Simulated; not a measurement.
# Pb4OF2Cl2, r2SCAN with spin-orbit coupling: a self-consistent calculation at fixed positions

Program: an electronic-structure code (development build), plane waves with its own PAW datasets. The cell is a crystal's, with a point defect. It was generated, and needn't be a real material.

## Input

Lengths are in Å, energies in eV and positions fractional. Keys for the starting density, mixing and convergence are left out.

```yaml
crystal:
  lattice:
    - [-5.619874, -0.009022, -0.010442]
    - [-0.009022, -5.643913, 0.022454]
    - [0.015957, 2.797344, 6.156924]
  atoms:
    - { symbol: Pb, position: [0.801008, 0.902231, 0.294837] }
    - { symbol: Pb, position: [0.216373, 0.399255, 0.297898] }
    - { symbol: Pb, position: [0.779335, 0.619257, 0.718148] }
    - { symbol: Pb, position: [0.202588, 0.103882, 0.715981] }
    - { symbol: O, position: [0.001272, 0.739523, 0.497148] }
    - { symbol: F, position: [0.504707, 0.255582, 0.498399] }
    - { symbol: F, position: [0.49757, 0.746221, 0.505082] }
    - { symbol: Cl, position: [0.775272, 0.235494, 0.0061] }
    - { symbol: Cl, position: [0.226578, 0.759693, 0.006211] }
kpoints:
  mp_grid: { grid: [3, 4, 3], shift: [0.0, 0.5, 0.5] }
magnetization:
  noncollinear: true
  spin_orbit: true
scf:
  occupations: { method: fermi_dirac }
hamiltonian:
  pseudopotentials: { kind: paw_fr }
  xc: r2scan
basis:
  ecutwfc: 500
```

## Result

- Free energy: -51908.3612 eV per cell, -5767.5957 eV per atom (its zero depends on the PAW datasets)
- Energy extrapolated to zero smearing: -51908.3579 eV per cell
- Valence electrons: 90
- k-points at the start of the run: 18
- Spin: spinor wavefunctions, with every site's spin moment under 0.01 μB

Electrons near each atom are the smooth valence density's integral over a sphere (radii in Å: Pb 1.40, O 0.95, F 0.96, Cl 1.28). The spheres may overlap, only waves up to 11 Å⁻¹ are summed, and the values aren't ionic charges.

| Atom | Electrons |
|---|---|
| Pb 1 | 11.91 |
| Pb 2 | 11.91 |
| Pb 3 | 11.87 |
| Pb 4 | 11.88 |
| O 5 | 5.72 |
| F 6 | 6.71 |
| F 7 | 6.71 |
| Cl 8 | 6.20 |
| Cl 9 | 6.20 |

Long-wave Fourier components of the smooth valence density, as its integral over the cell times exp(-iG·r), in electrons:

| h k l | d, Å | Re | Im |
|---|---|---|---|
| 0 0 1 | 6.168 | -18.4 | 0.03 |
| 1 0 0 | 5.620 | 5.49 | 0.01 |
| 0 1 0 | 5.148 | 0.93 | 5.99 |
| 0 1 -1 | 5.117 | 2.53 | -5.67 |
| 1 0 -1 | 4.162 | 6.66 | 0.90 |
| 1 0 1 | 4.146 | 5.71 | -0.37 |
| 1 1 0 | 3.799 | -10.5 | 5.82 |
| 1 -1 0 | 3.793 | 14.2 | -4.02 |
| 1 1 -1 | 3.792 | -14.5 | -4.62 |
| 1 -1 1 | 3.775 | 11.2 | 5.53 |
| 0 1 1 | 3.336 | 0.32 | -4.29 |
| 0 1 -2 | 3.311 | -1.28 | 4.67 |
| 0 0 2 | 3.084 | -3.77 | 1.62 |
| 1 -1 -1 | 2.870 | -30.5 | 2.11 |

This state isn't known to be the ground state.
